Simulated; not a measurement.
# Pd7Ru4Zn3, a composed functional: a self-consistent calculation at fixed positions

Program: an electronic-structure code (development build), plane waves with its own PAW datasets. The cell is a known structure type with other elements put in, then strained and with its atoms displaced. It was generated, and needn't be a real material.

## Input

Lengths are in Å, energies in eV and positions fractional. Keys for the starting density, mixing and convergence are left out.

```yaml
crystal:
  lattice:
    - [5.487368, 3.176788, 1.658855]
    - [-5.474537, 3.128809, 1.707856]
    - [-0.035136, -6.294549, 1.66232]
  atoms:
    - { symbol: Pd, position: [0.526916, 0.533668, 0.543111] }
    - { symbol: Ru, position: [0.457755, 0.634646, 0.871498] }
    - { symbol: Ru, position: [0.862823, 0.457732, 0.627275] }
    - { symbol: Ru, position: [0.653022, 0.873029, 0.462205] }
    - { symbol: Ru, position: [0.043768, 0.034332, 0.043487] }
    - { symbol: Pd, position: [0.844842, 0.606025, 0.054279] }
    - { symbol: Pd, position: [0.045925, 0.853191, 0.595838] }
    - { symbol: Pd, position: [0.579286, 0.999566, 0.827502] }
    - { symbol: Zn, position: [0.543047, 0.36927, 0.080067] }
    - { symbol: Zn, position: [0.11345, 0.545397, 0.374454] }
    - { symbol: Zn, position: [0.365142, 0.09919, 0.5307] }
    - { symbol: Pd, position: [0.143617, 0.386899, 0.960944] }
    - { symbol: Pd, position: [0.989551, 0.141675, 0.397295] }
    - { symbol: Pd, position: [0.381605, 0.966191, 0.129139] }
kpoints:
  mp_grid: { grid: [4, 4, 4], shift: [0.5, 0.5, 0.0] }
magnetization:
  spin_polarized: false
scf:
  occupations: { method: methfessel_paxton, width: 0.0239 }
  lower_state_search: "off"
hamiltonian:
  pseudopotentials: { kind: paw }
  xc: { exchange: { rpw86: 0.46, rpbe: 0.54 }, correlation: lyp }
basis:
  ecutwfc: 420
```

## Result

- Free energy: -82553.2258 eV per cell, -5896.6590 eV per atom (its zero depends on the PAW datasets)
- Energy extrapolated to zero smearing: -82553.2258 eV per cell
- Valence electrons: 226
- k-points at the start of the run: 32
- Spin: not polarised

Electrons near each atom are the smooth valence density's integral over a sphere (radii in Å: Pd 1.40, Ru 1.40, Zn 1.40). The spheres may overlap, only waves up to 11 Å⁻¹ are summed, and the values aren't ionic charges.

| Atom | Electrons |
|---|---|
| Pd 1 | 18.26 |
| Ru 2 | 15.86 |
| Ru 3 | 15.53 |
| Ru 4 | 15.58 |
| Ru 5 | 15.75 |
| Pd 6 | 18.08 |
| Pd 7 | 17.99 |
| Pd 8 | 17.96 |
| Zn 9 | 12.31 |
| Zn 10 | 12.13 |
| Zn 11 | 12.13 |
| Pd 12 | 17.86 |
| Pd 13 | 17.98 |
| Pd 14 | 17.92 |

Long-wave Fourier components of the smooth valence density, as its integral over the cell times exp(-iG·r), in electrons:

| h k l | d, Å | Re | Im |
|---|---|---|---|
| 1 0 -1 | 5.482 | 0.31 | 4.26 |
| 1 -1 0 | 5.481 | 9.74 | -0.07 |
| 0 1 -1 | 5.440 | 3.57 | 2.26 |
| 0 1 0 | 4.457 | 2.35 | 8.04 |
| 1 0 0 | 4.436 | 0.12 | -1.26 |
| 0 0 1 | 4.431 | -1.24 | 6.08 |
| 1 -1 -1 | 3.466 | -0.68 | 2.24 |
| 1 1 -1 | 3.451 | -7.93 | -4.46 |
| 1 -1 1 | 3.426 | -9.49 | -4.35 |
| 2 -1 -1 | 3.173 | 7.85 | 5.97 |
| 1 1 -2 | 3.149 | 13.1 | 2.58 |
| 1 -2 1 | 3.148 | 1.79 | -2.03 |
| 1 -2 0 | 2.931 | -11.6 | 1.00 |
| 2 0 -1 | 2.921 | -11.6 | -1.26 |

This state isn't known to be the ground state.
